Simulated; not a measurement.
# BrNC7H4, a composed functional: a self-consistent calculation at fixed positions

Program: an electronic-structure code (development build), plane waves with its own PAW datasets. The cell is a slab in vacuum. It was generated, and needn't be a real material.

## Input

Lengths are in Å, energies in eV and positions fractional. Keys for the starting density, mixing and convergence are left out.

```yaml
crystal:
  lattice:
    - [6.507155, 0.0, 0.0]
    - [0.101067, -4.046475, 0.0]
    - [0.0, 0.0, 21.73194144]
  atoms:
    - { symbol: Br, position: [0.154739, 0.556509, 0.58669179] }
    - { symbol: "N", position: [0.443216, 0.795099, 0.39112934] }
    - { symbol: C, position: [0.687547, 0.052345, 0.46472265] }
    - { symbol: C, position: [0.635027, 0.160053, 0.52434777] }
    - { symbol: C, position: [0.896903, 0.129861, 0.43561772] }
    - { symbol: H, position: [0.52566, 0.062515, 0.53795026] }
    - { symbol: H, position: [0.956422, 0.08256, 0.39678975] }
    - { symbol: C, position: [0.768657, 0.335036, 0.56249913] }
    - { symbol: C, position: [0.023975, 0.291796, 0.47872585] }
    - { symbol: H, position: [0.704087, 0.348895, 0.60887066] }
    - { symbol: H, position: [0.201827, 0.335726, 0.46422266] }
    - { symbol: C, position: [0.989116, 0.349411, 0.54300996] }
    - { symbol: C, position: [0.55477, 0.90635, 0.42430275] }
kpoints:
  mp_grid: { grid: [3, 5, 1], shift: [0.5, 0.0, 0.0] }
magnetization:
  spin_polarized: false
scf:
  occupations: { method: gaussian, width: 0.0159 }
  lower_state_search: "off"
hamiltonian:
  pseudopotentials: { kind: paw }
  xc: { exchange: rpw86, correlation: vwn5 }
efield:
  axis: 3
  dipole_correction: true
basis:
  ecutwfc: 420
```

## Result

- Free energy: -5134.0626 eV per cell, -394.9279 eV per atom (its zero depends on the PAW datasets)
- Energy extrapolated to zero smearing: -5134.0626 eV per cell
- Valence electrons: 44
- k-points at the start of the run: 8
- Spin: not polarised

Electrons near each atom are the smooth valence density's integral over a sphere (radii in Å: Br 1.40, N 1.02, C 1.06, H 0.66). The spheres may overlap, only waves up to 11 Å⁻¹ are summed, and the values aren't ionic charges.

| Atom | Electrons |
|---|---|
| Br 1 | 6.54 |
| N 2 | 5.34 |
| C 3 | 4.69 |
| C 4 | 4.90 |
| C 5 | 4.55 |
| H 6 | 1.22 |
| H 7 | 1.08 |
| C 8 | 4.51 |
| C 9 | 4.47 |
| H 10 | 0.88 |
| H 11 | 0.75 |
| C 12 | 4.60 |
| C 13 | 5.19 |

Long-wave Fourier components of the smooth valence density, as its integral over the cell times exp(-iG·r), in electrons:

| h k l | d, Å | Re | Im |
|---|---|---|---|
| 0 0 1 | 21.732 | -39.5 | -1.19 |
| 0 0 2 | 10.866 | 27.7 | 1.69 |
| 0 0 3 | 7.244 | -13.1 | -1.20 |
| 1 0 0 | 6.505 | 2.11 | 6.39 |
| 1 0 1 | 6.232 | -1.59 | -2.02 |
| 1 0 -1 | 6.232 | -3.41 | -11.0 |
| 1 0 2 | 5.581 | 1.76 | -0.29 |
| 1 0 -2 | 5.581 | 4.94 | 13.7 |
| 0 0 4 | 5.433 | 0.48 | -0.05 |
| 1 0 3 | 4.840 | -2.13 | 0.11 |
| 1 0 -3 | 4.840 | -5.86 | -12.8 |
| 0 0 5 | 4.346 | 7.06 | 1.44 |
| 1 0 4 | 4.170 | 2.11 | 1.61 |
| 1 0 -4 | 4.170 | 5.44 | 8.58 |

This state isn't known to be the ground state.
